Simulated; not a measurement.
# Bi4MnS7, r2SCAN: a self-consistent calculation at fixed positions

Program: an electronic-structure code (development build), plane waves with its own PAW datasets. The cell matches entry 4508260 of the Crystallography Open Database, at 1.026 times its volume per atom.

## Input

Lengths are in Å, energies in eV and positions fractional. Keys for the starting density, mixing and convergence are left out.

```yaml
crystal:
  lattice:
    - [0.0, 4.003642, 0.0]
    - [6.512726, -2.001821, 0.0]
    - [3.038724, 0.0, -11.537812]
  atoms:
    - { symbol: Bi, position: [0.12159, 0.24318, 0.07234] }
    - { symbol: Bi, position: [0.87841, 0.75682, 0.92766] }
    - { symbol: Bi, position: [0.3212, 0.6424, 0.33743] }
    - { symbol: Bi, position: [0.6788, 0.3576, 0.66257] }
    - { symbol: Mn, position: [0.0, 0.0, 0.5] }
    - { symbol: S, position: [0.969, 0.938, 0.3005] }
    - { symbol: S, position: [0.031, 0.062, 0.6995] }
    - { symbol: S, position: [0.2574, 0.5148, 0.8559] }
    - { symbol: S, position: [0.7426, 0.4852, 0.1441] }
    - { symbol: S, position: [0.351, 0.702, 0.5473] }
    - { symbol: S, position: [0.649, 0.298, 0.4527] }
    - { symbol: S, position: [0.5, 0.0, 0.0] }
kpoints:
  mp_grid: { grid: [5, 3, 2], shift: [0.0, 0.0, 0.5] }
magnetization:
  spin_polarized: false
scf:
  occupations: { method: fermi_dirac }
  lower_state_search: "off"
hamiltonian:
  pseudopotentials: { kind: paw }
  xc: r2scan
basis:
  ecutwfc: 500
```

## Result

- Free energy: -59891.7733 eV per cell, -4990.9811 eV per atom (its zero depends on the PAW datasets)
- Energy extrapolated to zero smearing: -59891.6483 eV per cell
- Valence electrons: 117
- k-points at the start of the run: 15
- Spin: not polarised

Electrons near each atom are the smooth valence density's integral over a sphere (radii in Å: Bi 1.40, Mn 1.40, S 1.32). The spheres may overlap, only waves up to 11 Å⁻¹ are summed, and the values aren't ionic charges.

| Atom | Electrons |
|---|---|
| Bi 1 | 12.61 |
| Bi 2 | 12.61 |
| Bi 3 | 12.60 |
| Bi 4 | 12.60 |
| Mn 5 | 13.96 |
| S 6 | 5.28 |
| S 7 | 5.28 |
| S 8 | 5.25 |
| S 9 | 5.25 |
| S 10 | 5.25 |
| S 11 | 5.25 |
| S 12 | 5.29 |

Long-wave Fourier components of the smooth valence density, as its integral over the cell times exp(-iG·r), in electrons:

| h k l | d, Å | Re | Im |
|---|---|---|---|
| 0 0 1 | 11.538 | -5.57 | 0.00 |
| 0 1 0 | 6.298 | 0.34 | 0.00 |
| 0 1 1 | 6.236 | 0.09 | 0.00 |
| 0 0 2 | 5.769 | 20.0 | 0.00 |
| 0 1 -1 | 5.017 | -10.9 | 0.00 |
| 0 1 2 | 4.924 | -13.9 | 0.00 |
| 0 0 3 | 3.846 | 9.91 | 0.00 |
| 1 0 0 | 3.816 | 16.1 | 0.00 |
| 1 -1 0 | 3.816 | 16.1 | 0.00 |
| 0 1 -2 | 3.799 | 42.8 | 0.00 |
| 0 1 3 | 3.732 | -31.0 | 0.00 |
| 1 0 1 | 3.709 | -8.73 | 0.00 |
| 1 -1 -1 | 3.709 | -8.73 | 0.00 |
| 1 0 -1 | 3.542 | 14.2 | 0.00 |

This state isn't known to be the ground state.
